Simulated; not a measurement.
# Pb2Tl4Zr2S8, r2SCAN: a self-consistent calculation at fixed positions

Program: an electronic-structure code (development build), plane waves with its own PAW datasets. The cell is a slab in vacuum. It was generated, and needn't be a real material.

## Input

Lengths are in Å, energies in eV and positions fractional. Keys for the starting density, mixing and convergence are left out.

```yaml
crystal:
  lattice:
    - [8.485059, 0.0, 0.0]
    - [0.487112, -6.654022, 0.0]
    - [0.0, 0.0, 23.0715979]
  atoms:
    - { symbol: Pb, position: [0.151869, 0.120951, 0.63158165] }
    - { symbol: Pb, position: [0.908071, 0.614988, 0.61887066] }
    - { symbol: Tl, position: [0.422903, 0.952692, 0.46588614] }
    - { symbol: Tl, position: [0.917965, 0.917414, 0.46188355] }
    - { symbol: Tl, position: [0.173325, 0.397485, 0.47309151] }
    - { symbol: Tl, position: [0.674658, 0.442417, 0.46587222] }
    - { symbol: Zr, position: [0.630408, 0.119157, 0.61655387] }
    - { symbol: Zr, position: [0.408569, 0.608002, 0.6295599] }
    - { symbol: S, position: [0.141015, 0.02529, 0.36841835] }
    - { symbol: S, position: [0.603032, 0.829285, 0.56126082] }
    - { symbol: S, position: [0.411491, 0.311707, 0.56029738] }
    - { symbol: S, position: [0.968316, 0.506989, 0.37756191] }
    - { symbol: S, position: [0.398483, 0.592089, 0.38254187] }
    - { symbol: S, position: [0.858796, 0.252892, 0.5533035] }
    - { symbol: S, position: [0.191074, 0.748745, 0.55765596] }
    - { symbol: S, position: [0.687892, 0.102159, 0.38846003] }
kpoints:
  mp_grid: { grid: [2, 3, 1], shift: [0.5, 0.5, 0.0] }
magnetization:
  spin_polarized: false
scf:
  occupations: { method: fermi_dirac }
  lower_state_search: "off"
hamiltonian:
  pseudopotentials: { kind: paw }
  xc: r2scan
efield:
  axis: 3
  dipole_correction: true
basis:
  ecutwfc: 500
```

## Result

- Free energy: -85309.0885 eV per cell, -5331.8180 eV per atom (its zero depends on the PAW datasets)
- Energy extrapolated to zero smearing: -85308.7754 eV per cell
- Valence electrons: 152
- k-points at the start of the run: 3
- Spin: not polarised

Electrons near each atom are the smooth valence density's integral over a sphere (radii in Å: Pb 1.40, Tl 1.40, Zr 1.40, S 1.32). The spheres may overlap, only waves up to 11 Å⁻¹ are summed, and the values aren't ionic charges.

| Atom | Electrons |
|---|---|
| Pb 1 | 11.82 |
| Pb 2 | 11.83 |
| Tl 3 | 11.15 |
| Tl 4 | 11.15 |
| Tl 5 | 11.16 |
| Tl 6 | 11.15 |
| Zr 7 | 9.95 |
| Zr 8 | 9.78 |
| S 9 | 4.82 |
| S 10 | 5.39 |
| S 11 | 5.35 |
| S 12 | 4.86 |
| S 13 | 4.87 |
| S 14 | 5.22 |
| S 15 | 5.20 |
| S 16 | 4.98 |

Long-wave Fourier components of the smooth valence density, as its integral over the cell times exp(-iG·r), in electrons:

| h k l | d, Å | Re | Im |
|---|---|---|---|
| 0 0 1 | 23.072 | -126 | 17.3 |
| 0 0 2 | 11.536 | 63.5 | -21.3 |
| 1 0 0 | 8.462 | 0.35 | -2.89 |
| 1 0 1 | 7.945 | 2.39 | -1.25 |
| 1 0 -1 | 7.945 | -0.82 | 3.07 |
| 0 0 3 | 7.691 | -1.74 | 8.52 |
| 1 0 2 | 6.823 | -4.96 | 6.00 |
| 1 0 -2 | 6.823 | -1.37 | -0.09 |
| 0 1 0 | 6.654 | 0.38 | -3.81 |
| 0 1 1 | 6.393 | -0.13 | 2.23 |
| 0 1 -1 | 6.393 | -0.44 | 4.39 |
| 0 0 4 | 5.768 | -29.6 | 13.3 |
| 0 1 2 | 5.764 | 0.15 | -0.46 |
| 0 1 -2 | 5.764 | 0.14 | -3.95 |

This state isn't known to be the ground state.
